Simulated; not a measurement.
# Lu3SnGa2Mn3, PBE with spin-orbit coupling: a self-consistent calculation at fixed positions

Program: an electronic-structure code (development build), plane waves with its own PAW datasets. The cell is a known structure type with other elements put in, at an estimated volume. It was generated, and needn't be a real material.

## Input

Lengths are in Å, energies in eV and positions fractional. Keys for the starting density, mixing and convergence are left out.

```yaml
crystal:
  lattice:
    - [3.483691, 6.033928, 0.0]
    - [-3.483691, 6.033928, 0.0]
    - [0.0, 0.0, 4.251958]
  atoms:
    - { symbol: Lu, position: [0.566, 0.434, 0.5] }
    - { symbol: Lu, position: [0.434, 0.0, 0.5] }
    - { symbol: Lu, position: [0.0, 0.566, 0.5] }
    - { symbol: Sn, position: [0.0, 0.0, 0.5] }
    - { symbol: Ga, position: [0.3333, 0.3334, 0.0] }
    - { symbol: Ga, position: [0.6667, 0.6666, 0.0] }
    - { symbol: Mn, position: [0.249, 0.751, 0.0] }
    - { symbol: Mn, position: [0.751, 0.0, 0.0] }
    - { symbol: Mn, position: [0.0, 0.249, 0.0] }
kpoints:
  mp_grid: { grid: [3, 3, 4], shift: [0.0, 0.0, 0.0] }
magnetization:
  noncollinear: true
  spin_orbit: true
scf:
  occupations: { method: fermi_dirac }
hamiltonian:
  pseudopotentials: { kind: paw_fr }
  xc: pbe
basis:
  ecutwfc: 420
```

## Result

- Free energy: -69538.2635 eV per cell, -7726.4737 eV per atom (its zero depends on the PAW datasets)
- Energy extrapolated to zero smearing: -69537.9708 eV per cell
- Valence electrons: 160
- k-points at the start of the run: 12
- Spin: spinor wavefunctions, with every site's spin moment under 0.01 μB

Electrons near each atom are the smooth valence density's integral over a sphere (radii in Å: Lu 1.40, Sn 1.40, Ga 1.40, Mn 1.40). The spheres may overlap, only waves up to 11 Å⁻¹ are summed, and the values aren't ionic charges.

| Atom | Electrons |
|---|---|
| Lu 1 | 22.85 |
| Lu 2 | 22.85 |
| Lu 3 | 22.85 |
| Sn 4 | 12.47 |
| Ga 5 | 12.25 |
| Ga 6 | 12.25 |
| Mn 7 | 14.31 |
| Mn 8 | 14.31 |
| Mn 9 | 14.31 |

Long-wave Fourier components of the smooth valence density, as its integral over the cell times exp(-iG·r), in electrons:

| h k l | d, Å | Re | Im |
|---|---|---|---|
| 0 1 0 | 6.034 | -4.56 | 0.00 |
| 1 0 0 | 6.034 | -4.55 | 0.00 |
| 1 1 0 | 6.034 | -4.55 | 0.00 |
| 0 0 1 | 4.252 | -12.6 | 0.00 |
| 1 -1 0 | 3.484 | -3.85 | -6.15 |
| 1 2 0 | 3.484 | -3.85 | -6.15 |
| 2 1 0 | 3.484 | -3.85 | 6.15 |
| 0 1 1 | 3.476 | 7.81 | 0.00 |
| 0 1 -1 | 3.476 | 7.81 | 0.00 |
| 1 0 1 | 3.476 | 7.82 | 0.00 |
| 1 0 -1 | 3.476 | 7.82 | 0.00 |
| 1 1 1 | 3.476 | 7.82 | 0.00 |
| 1 1 -1 | 3.476 | 7.82 | 0.00 |
| 0 2 0 | 3.017 | 29.1 | 0.00 |

A later search on this cell and these settings reached a state 286 meV per atom lower, so the state above isn't the ground state.
